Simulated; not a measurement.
# Mg2Na2O6B2, PBE: a self-consistent calculation at fixed positions

Program: an electronic-structure code (development build), plane waves with its own PAW datasets. The cell is disordered. It was generated, and needn't be a real material.

## Input

Lengths are in Å, energies in eV and positions fractional. Keys for the starting density, mixing and convergence are left out.

```yaml
crystal:
  lattice:
    - [4.707362, -0.362267, 0.055187]
    - [-0.206254, 5.243003, 0.321993]
    - [-1.364873, -0.417172, 5.456855]
  atoms:
    - { symbol: Mg, position: [0.865291, 0.088194, 0.778828] }
    - { symbol: Mg, position: [0.916008, 0.280263, 0.223577] }
    - { symbol: Na, position: [0.886731, 0.761407, 0.384225] }
    - { symbol: Na, position: [0.425262, 0.085053, 0.382272] }
    - { symbol: O, position: [0.266161, 0.213417, 0.003055] }
    - { symbol: O, position: [0.182265, 0.424555, 0.75334] }
    - { symbol: O, position: [0.597563, 0.965966, 0.039012] }
    - { symbol: O, position: [0.807413, 0.718099, 0.946373] }
    - { symbol: O, position: [0.399871, 0.093958, 0.785033] }
    - { symbol: O, position: [0.221836, 0.521878, 0.053704] }
    - { symbol: B, position: [0.552699, 0.434413, 0.940977] }
    - { symbol: B, position: [0.394385, 0.55509, 0.398057] }
kpoints:
  mp_grid: { grid: [4, 4, 4], shift: [0.5, 0.5, 0.0] }
magnetization:
  spin_polarized: false
scf:
  occupations: { method: fermi_dirac }
  lower_state_search: "off"
hamiltonian:
  pseudopotentials: { kind: paw }
  xc: pbe
basis:
  ecutwfc: 420
```

## Result

- Free energy: -10514.0310 eV per cell, -876.1692 eV per atom (its zero depends on the PAW datasets)
- Energy extrapolated to zero smearing: -10513.9606 eV per cell
- Valence electrons: 80
- k-points at the start of the run: 32
- Spin: not polarised

Electrons near each atom are the smooth valence density's integral over a sphere (radii in Å: Mg 1.40, Na 1.40, O 0.95, B 1.15). The spheres may overlap, only waves up to 11 Å⁻¹ are summed, and the values aren't ionic charges.

| Atom | Electrons |
|---|---|
| Mg 1 | 9.28 |
| Mg 2 | 9.27 |
| Na 3 | 8.49 |
| Na 4 | 8.66 |
| O 5 | 5.68 |
| O 6 | 5.52 |
| O 7 | 5.50 |
| O 8 | 5.47 |
| O 9 | 5.55 |
| O 10 | 5.54 |
| B 11 | 2.66 |
| B 12 | 2.26 |

Long-wave Fourier components of the smooth valence density, as its integral over the cell times exp(-iG·r), in electrons:

| h k l | d, Å | Re | Im |
|---|---|---|---|
| 0 0 1 | 5.494 | 13.7 | -1.90 |
| 0 1 0 | 5.220 | 8.54 | -12.6 |
| 1 0 0 | 4.569 | 3.91 | 1.15 |
| 1 0 -1 | 3.984 | -3.44 | 0.18 |
| 0 1 -1 | 3.846 | -6.04 | -8.41 |
| 0 1 1 | 3.725 | 0.02 | -1.37 |
| 1 -1 0 | 3.660 | 1.78 | 6.82 |
| 1 -1 -1 | 3.298 | 7.12 | 4.64 |
| 1 1 0 | 3.251 | -20.4 | 10.7 |
| 1 0 1 | 3.177 | 2.84 | -1.90 |
| 1 1 -1 | 3.050 | 1.73 | -2.56 |
| 1 -1 1 | 2.845 | -3.37 | 16.3 |
| 0 0 2 | 2.747 | -4.15 | 14.1 |
| 1 0 -2 | 2.632 | -6.27 | -2.03 |

This state isn't known to be the ground state.
